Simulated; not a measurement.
# Ir4Tm2, r2SCAN: a self-consistent calculation at fixed positions

Program: an electronic-structure code (development build), plane waves with its own PAW datasets. The cell is a known structure type with other elements put in, at an estimated volume. It was generated, and needn't be a real material.

## Input

Lengths are in Å, energies in eV and positions fractional. Keys for the starting density, mixing and convergence are left out.

```yaml
crystal:
  lattice:
    - [0.0, 3.670546, 3.670546]
    - [3.670546, 0.0, 3.670546]
    - [3.670546, 3.670546, 0.0]
  atoms:
    - { symbol: Ir, position: [0.625, 0.625, 0.625] }
    - { symbol: Ir, position: [0.125, 0.625, 0.625] }
    - { symbol: Ir, position: [0.625, 0.625, 0.125] }
    - { symbol: Ir, position: [0.625, 0.125, 0.625] }
    - { symbol: Tm, position: [0.0, 0.0, 0.0] }
    - { symbol: Tm, position: [0.25, 0.25, 0.25] }
kpoints:
  mp_grid: { grid: [4, 4, 4], shift: [0.0, 0.0, 0.0] }
magnetization:
  spin_polarized: false
scf:
  occupations: { method: methfessel_paxton, width: 0.1267 }
hamiltonian:
  pseudopotentials: { kind: paw }
  xc: r2scan
basis:
  ecutwfc: 500
```

## Result

- Free energy: -73642.6328 eV per cell, -12273.7721 eV per atom (its zero depends on the PAW datasets)
- Energy extrapolated to zero smearing: -73642.6241 eV per cell
- Valence electrons: 114
- k-points at the start of the run: 36 (the crystal's symmetry wasn't imposed)
- Spin: not polarised

Electrons near each atom are the smooth valence density's integral over a sphere (radii in Å: Ir 1.40, Tm 1.40). The spheres may overlap, only waves up to 11 Å⁻¹ are summed, and the values aren't ionic charges.

| Atom | Electrons |
|---|---|
| Ir 1 | 16.39 |
| Ir 2 | 16.39 |
| Ir 3 | 16.39 |
| Ir 4 | 16.39 |
| Tm 5 | 21.04 |
| Tm 6 | 21.04 |

Long-wave Fourier components of the smooth valence density, as its integral over the cell times exp(-iG·r), in electrons:

| h k l | d, Å | Re | Im |
|---|---|---|---|
| 0 0 1 | 4.238 | 0.36 | -0.36 |
| 0 1 0 | 4.238 | 0.36 | -0.36 |
| 1 0 0 | 4.238 | 0.36 | -0.36 |
| 1 1 1 | 4.238 | 0.36 | 0.36 |
| 0 1 -1 | 2.595 | 28.6 | 0.00 |
| 1 0 -1 | 2.595 | 28.6 | 0.00 |
| 1 1 2 | 2.595 | 28.6 | 0.00 |
| 1 2 1 | 2.595 | 28.6 | 0.00 |
| 1 -1 0 | 2.595 | 28.6 | 0.00 |
| 2 1 1 | 2.595 | 28.6 | 0.00 |
| 0 1 2 | 2.213 | 22.3 | 22.3 |
| 0 2 1 | 2.213 | 22.3 | 22.3 |
| 1 0 2 | 2.213 | 22.3 | 22.3 |
| 1 1 -1 | 2.213 | 22.3 | -22.3 |

This state isn't known to be the ground state.
